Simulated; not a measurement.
# Sn2Lu2Au2, PBE: a self-consistent calculation at fixed positions

Program: an electronic-structure code (development build), plane waves with its own PAW datasets. The cell is a slab in vacuum. It was generated, and needn't be a real material.

## Input

Lengths are in Å, energies in eV and positions fractional. Keys for the starting density, mixing and convergence are left out.

```yaml
crystal:
  lattice:
    - [4.958946, 0.0, 0.0]
    - [2.231535, -7.829166, 0.0]
    - [0.0, 0.0, 11.329584]
  atoms:
    - { symbol: Sn, position: [0.226865, 0.383968, 0.190939] }
    - { symbol: Sn, position: [0.51038, 0.817093, 0.345768] }
    - { symbol: Lu, position: [0.609336, 0.697001, 0.074156] }
    - { symbol: Lu, position: [0.915589, 0.115934, 0.223691] }
    - { symbol: Au, position: [0.863435, 0.274528, 0.003229] }
    - { symbol: Au, position: [0.044075, 0.745169, 0.164232] }
kpoints:
  mp_grid: { grid: [4, 3, 1], shift: [0.0, 0.5, 0.0] }
magnetization:
  spin_polarized: false
scf:
  occupations: { method: fermi_dirac }
  lower_state_search: "off"
hamiltonian:
  pseudopotentials: { kind: paw }
  xc: pbe
basis:
  ecutwfc: 420
```

## Result

- Free energy: -67809.4139 eV per cell, -11301.5690 eV per atom (its zero depends on the PAW datasets)
- Energy extrapolated to zero smearing: -67809.3190 eV per cell
- Valence electrons: 116
- k-points at the start of the run: 7
- Spin: not polarised

Electrons near each atom are the smooth valence density's integral over a sphere (radii in Å: Sn 1.40, Lu 1.40, Au 1.40). The spheres may overlap, only waves up to 11 Å⁻¹ are summed, and the values aren't ionic charges.

| Atom | Electrons |
|---|---|
| Sn 1 | 12.12 |
| Sn 2 | 12.04 |
| Lu 3 | 22.82 |
| Lu 4 | 22.69 |
| Au 5 | 17.71 |
| Au 6 | 17.94 |

Long-wave Fourier components of the smooth valence density, as its integral over the cell times exp(-iG·r), in electrons:

| h k l | d, Å | Re | Im |
|---|---|---|---|
| 0 0 1 | 11.330 | 50.5 | -74.2 |
| 0 1 0 | 7.829 | 2.23 | 9.74 |
| 0 1 1 | 6.441 | -1.96 | -9.30 |
| 0 1 -1 | 6.441 | -23.5 | 7.36 |
| 0 0 2 | 5.665 | -11.9 | -37.2 |
| 1 0 0 | 4.769 | 17.8 | 21.0 |
| 1 1 0 | 4.683 | 13.4 | -22.8 |
| 0 1 2 | 4.589 | -6.20 | 14.3 |
| 0 1 -2 | 4.589 | -26.5 | -6.55 |
| 1 0 1 | 4.396 | 16.4 | 2.75 |
| 1 0 -1 | 4.396 | 9.27 | 33.8 |
| 1 1 1 | 4.328 | 6.78 | -21.8 |
| 1 1 -1 | 4.328 | 10.3 | -5.58 |
| 0 2 0 | 3.915 | -46.1 | -10.6 |

This state isn't known to be the ground state.
